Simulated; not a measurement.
# Nb3Ge6, a composed functional: a self-consistent calculation at fixed positions

Program: an electronic-structure code (development build), plane waves with its own PAW datasets. The cell is a slab in vacuum. It was generated, and needn't be a real material.

## Input

Lengths are in Å, energies in eV and positions fractional. Keys for the starting density, mixing and convergence are left out.

```yaml
crystal:
  lattice:
    - [4.998925, 0.0, 0.0]
    - [2.700828, 8.158429, 0.0]
    - [0.0, 0.0, 20.23899734]
  atoms:
    - { symbol: Nb, position: [0.766958, 0.74738, 0.55087095] }
    - { symbol: Nb, position: [0.678011, 0.33701, 0.50577802] }
    - { symbol: Nb, position: [0.209116, 0.962704, 0.49360876] }
    - { symbol: Ge, position: [0.31692, 0.633516, 0.49975341] }
    - { symbol: Ge, position: [0.155112, 0.463205, 0.58001872] }
    - { symbol: Ge, position: [0.70363, 0.907816, 0.43737274] }
    - { symbol: Ge, position: [0.901097, 0.53548, 0.41998128] }
    - { symbol: Ge, position: [0.260807, 0.273524, 0.45183768] }
    - { symbol: Ge, position: [0.556038, 0.084504, 0.53404901] }
kpoints:
  mp_grid: { grid: [4, 3, 1], shift: [0.5, 0.5, 0.0] }
magnetization:
  spin_polarized: false
scf:
  occupations: { method: fermi_dirac }
  lower_state_search: "off"
hamiltonian:
  pseudopotentials: { kind: paw }
  xc: { exchange: r2scan, correlation: pbe }
efield:
  axis: 3
  dipole_correction: true
  amplitude: 0.283
basis:
  ecutwfc: 500
```

## Result

- Free energy: -39495.0628 eV per cell, -4388.3403 eV per atom (its zero depends on the PAW datasets)
- Energy extrapolated to zero smearing: -39494.9442 eV per cell
- Valence electrons: 123
- k-points at the start of the run: 6
- Spin: not polarised

Electrons near each atom are the smooth valence density's integral over a sphere (radii in Å: Nb 1.40, Ge 1.40). The spheres may overlap, only waves up to 11 Å⁻¹ are summed, and the values aren't ionic charges.

| Atom | Electrons |
|---|---|
| Nb 1 | 11.14 |
| Nb 2 | 11.23 |
| Nb 3 | 11.21 |
| Ge 4 | 13.08 |
| Ge 5 | 12.82 |
| Ge 6 | 13.00 |
| Ge 7 | 12.66 |
| Ge 8 | 13.07 |
| Ge 9 | 13.36 |

Long-wave Fourier components of the smooth valence density, as the integral over the cell of the density times exp(-iG·r), in electrons:

| h k l | d, Å | Re | Im |
|---|---|---|---|
| 0 0 1 | 20.239 | -115 | -2.69 |
| 0 0 2 | 10.120 | 94.5 | 4.62 |
| 0 1 0 | 8.158 | -8.80 | 1.58 |
| 0 1 1 | 7.567 | 6.72 | -3.14 |
| 0 1 -1 | 7.567 | 6.53 | 0.76 |
| 0 0 3 | 6.746 | -66.2 | -5.32 |
| 0 1 2 | 6.351 | -0.73 | 3.47 |
| 0 1 -2 | 6.351 | -1.19 | -3.11 |
| 0 1 3 | 5.199 | -7.19 | -2.55 |
| 0 1 -3 | 5.199 | -4.81 | 4.67 |
| 0 0 4 | 5.060 | 36.9 | 4.64 |
| 1 1 0 | 4.812 | -31.8 | 17.8 |
| 1 0 0 | 4.746 | -4.81 | -1.16 |
| 1 1 1 | 4.681 | 22.5 | -12.8 |

This state isn't known to be the ground state.
